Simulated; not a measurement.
# ScCl2, a composed functional: a self-consistent calculation at fixed positions

Program: an electronic-structure code (development build), plane waves with its own PAW datasets. The system is an isolated atom, molecule or cluster in a periodic box.

## Input

Lengths are in Å, energies in eV and positions fractional. Keys for the starting density, mixing and convergence are left out.

```yaml
crystal:
  lattice:
    - [13.64039, 0.0, 0.0]
    - [0.0, 13.64039, 0.0]
    - [0.0, 0.0, 13.64039]
  atoms:
    - { symbol: Sc, position: [0.5, 0.5, 0.5] }
    - { symbol: Cl, position: [0.5, 0.5, 0.699239503] }
    - { symbol: Cl, position: [0.5, 0.5, 0.300760497] }
kpoints:
  mp_grid: { grid: [1, 1, 1], shift: [0, 0, 0] }
magnetization:
  spin_polarized: false
scf:
  occupations: { method: fermi_dirac, width: 0.012 }
hamiltonian:
  pseudopotentials: { kind: paw }
  xc: { exchange: pbe, correlation: pbe, exx: { coeff: 0.054 } }
basis:
  ecutwfc: 420
```

## Result

- Free energy: -4296.4697 eV per cell, -1432.1566 eV per atom (its zero depends on the PAW datasets)
- Valence electrons: 25
- Spin: not polarised

Electrons near each atom are the smooth valence density's integral over a sphere (radii in Å: Sc 1.40, Cl 1.28). The spheres may overlap, only waves up to 11 Å⁻¹ are summed, and the values aren't ionic charges.

| Atom | Electrons |
|---|---|
| Sc 1 | 9.15 |
| Cl 2 | 6.11 |
| Cl 3 | 6.11 |

Long-wave Fourier components of the smooth valence density, as its integral over the cell times exp(-iG·r), in electrons:

| h k l | d, Å | Re | Im |
|---|---|---|---|
| 0 0 1 | 13.640 | -14.4 | 0.00 |
| 0 1 0 | 13.640 | -24.2 | 0.00 |
| 1 0 0 | 13.640 | -24.2 | 0.00 |
| 0 1 1 | 9.645 | 13.9 | 0.00 |
| 0 1 -1 | 9.645 | 13.9 | 0.00 |
| 1 0 1 | 9.645 | 13.9 | 0.00 |
| 1 0 -1 | 9.645 | 13.9 | 0.00 |
| 1 1 0 | 9.645 | 23.3 | 0.00 |
| 1 -1 0 | 9.645 | 23.3 | 0.00 |
| 1 1 1 | 7.875 | -13.5 | 0.00 |
| 1 1 -1 | 7.875 | -13.5 | 0.00 |
| 1 -1 1 | 7.875 | -13.5 | 0.00 |
| 1 -1 -1 | 7.875 | -13.5 | 0.00 |
| 0 0 2 | 6.820 | -1.32 | 0.00 |

This state isn't known to be the ground state.
